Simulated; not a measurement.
# MgCd, a composed functional: a self-consistent calculation at fixed positions

Program: an electronic-structure code (development build), plane waves with its own PAW datasets. The cell is a known structure type with other elements put in, at an estimated volume. It was generated, and needn't be a real material.

## Input

Lengths are in Å, energies in eV and positions fractional. Keys for the starting density, mixing and convergence are left out.

```yaml
crystal:
  lattice:
    - [3.515354, 0.0, 0.0]
    - [0.0, 3.515354, 0.0]
    - [0.0, 0.0, 3.515354]
  atoms:
    - { symbol: Mg, position: [0.0, 0.0, 0.0] }
    - { symbol: Cd, position: [0.5, 0.5, 0.5] }
kpoints:
  mp_grid: { grid: [3, 3, 3], shift: [0, 0, 0] }
magnetization:
  spin_polarized: false
scf:
  occupations: { method: fermi_dirac }
hamiltonian:
  pseudopotentials: { kind: paw }
  xc:
    exchange: pbe
    correlation: pbe
    exx: { coeff: 0.361, omega: 0.278 }
basis:
  ecutwfc: 420
```

## Result

The hybrid ran on the mesh above. Its free energy and density were then corrected to a 5×5×5 mesh, by adding the change that a PBE run showed between the two meshes.

- Free energy: -10184.0775 eV per cell, -5092.0387 eV per atom (its zero depends on the PAW datasets)
- Valence electrons: 30
- k-points at the start of the run: 4
- Spin: not polarised

Electrons near each atom are the smooth valence density's integral over a sphere (radii in Å: Mg 1.40, Cd 1.40). The spheres may overlap, only waves up to 11 Å⁻¹ are summed, and the values aren't ionic charges.

| Atom | Electrons |
|---|---|
| Mg 1 | 8.83 |
| Cd 2 | 18.76 |

Long-wave Fourier components of the smooth valence density, as its integral over the cell times exp(-iG·r), in electrons:

| h k l | d, Å | Re | Im |
|---|---|---|---|
| 0 0 1 | 3.515 | -7.29 | 0.00 |
| 0 1 0 | 3.515 | -7.29 | 0.00 |
| 1 0 0 | 3.515 | -7.29 | 0.00 |
| 0 1 1 | 2.486 | 18.1 | 0.00 |
| 0 1 -1 | 2.486 | 18.1 | 0.00 |
| 1 0 1 | 2.486 | 18.1 | 0.00 |
| 1 0 -1 | 2.486 | 18.1 | 0.00 |
| 1 1 0 | 2.486 | 18.1 | 0.00 |
| 1 -1 0 | 2.486 | 18.1 | 0.00 |
| 1 1 1 | 2.030 | -3.58 | 0.00 |
| 1 1 -1 | 2.030 | -3.58 | 0.00 |
| 1 -1 1 | 2.030 | -3.58 | 0.00 |
| 1 -1 -1 | 2.030 | -3.58 | 0.00 |
| 0 0 2 | 1.758 | 13.1 | 0.00 |

This state isn't known to be the ground state.
